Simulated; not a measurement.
# PrSi2Ru3, PBE with spin-orbit coupling: a self-consistent calculation at fixed positions

Program: an electronic-structure code (development build), plane waves with its own PAW datasets. The cell is a known structure type with other elements put in, then strained and with its atoms displaced. It was generated, and needn't be a real material.

## Input

Lengths are in Å, energies in eV and positions fractional. Keys for the starting density, mixing and convergence are left out.

```yaml
crystal:
  lattice:
    - [5.768837, 0.043211, 0.029285]
    - [-2.846997, 4.986069, -0.011962]
    - [0.01585, 0.001675, 3.129348]
  atoms:
    - { symbol: Pr, position: [0.006451, 0.963044, 0.005895], spin: 2, spin_axis: [0.00506, 0.00054, 0.99999] }
    - { symbol: Si, position: [0.362649, 0.709018, 0.958379] }
    - { symbol: Si, position: [0.622566, 0.326363, 0.05709] }
    - { symbol: Ru, position: [0.539795, 0.026448, 0.559251], spin: 2, spin_axis: [0.00506, 0.00054, 0.99999] }
    - { symbol: Ru, position: [0.488404, 0.496017, 0.543642], spin: 2, spin_axis: [0.00506, 0.00054, 0.99999] }
    - { symbol: Ru, position: [0.015195, 0.492575, 0.462503], spin: 2, spin_axis: [0.00506, 0.00054, 0.99999] }
kpoints:
  mp_grid: { grid: [4, 4, 6], shift: [0.0, 0.5, 0.0] }
magnetization:
  noncollinear: true
  spin_orbit: true
scf:
  occupations: { method: fermi_dirac, width: 0.1195 }
hamiltonian:
  pseudopotentials: { kind: paw_fr }
  xc: pbe
basis:
  ecutwfc: 420
```

## Result

- Free energy: -25854.4938 eV per cell, -4309.0823 eV per atom (its zero depends on the PAW datasets)
- Energy extrapolated to zero smearing: -25854.3273 eV per cell
- Valence electrons: 69
- k-points at the start of the run: 96
- Spin: spinor wavefunctions
- Total spin moment of the cell: about (-0.3, 0.8, 1.6) μB

Electrons near each atom are the smooth valence density's integral over a sphere (radii in Å: Pr 1.40, Si 1.40, Ru 1.40). The spheres may overlap, only waves up to 11 Å⁻¹ are summed, and the values aren't ionic charges. The spin moments are the program's own, under a smooth weight round each atom that overlaps its neighbours', so an atom can show some of a neighbour's spin and they needn't add up to the total.

| Atom | Electrons | Spin moment (x, y, z), μB |
|---|---|---|
| Pr 1 | 10.52 | -0.33, 0.72, 1.53 |
| Si 2 | 5.05 | 0.00, 0.00, 0.00 |
| Si 3 | 4.98 | 0.00, 0.00, 0.00 |
| Ru 4 | 15.97 | 0.01, -0.02, -0.04 |
| Ru 5 | 15.88 | 0.01, -0.02, -0.05 |
| Ru 6 | 15.43 | 0.02, -0.04, -0.10 |

Long-wave Fourier components of the smooth valence density, as its integral over the cell times exp(-iG·r), in electrons:

| h k l | d, Å | Re | Im |
|---|---|---|---|
| 1 0 0 | 5.031 | -7.05 | 0.50 |
| 0 1 0 | 5.007 | -6.17 | -0.78 |
| 1 -1 0 | 4.966 | -6.28 | 0.74 |
| 0 0 1 | 3.129 | -20.6 | 3.79 |
| 1 1 0 | 2.908 | -1.65 | 6.13 |
| 2 -1 0 | 2.884 | -2.75 | -3.16 |
| 1 -2 0 | 2.871 | -3.17 | -4.69 |
| 1 0 1 | 2.668 | 11.0 | -8.42 |
| 1 -1 1 | 2.657 | 11.2 | -2.57 |
| 0 1 1 | 2.655 | 12.7 | 5.74 |
| 0 1 -1 | 2.652 | 12.6 | 0.33 |
| 1 0 -1 | 2.646 | 11.7 | 6.71 |
| 1 -1 -1 | 2.638 | 12.3 | -4.47 |
| 2 0 0 | 2.515 | 26.9 | -4.58 |

This state isn't known to be the ground state. An open f shell has many self-consistent states, and a run often ends in a higher one.
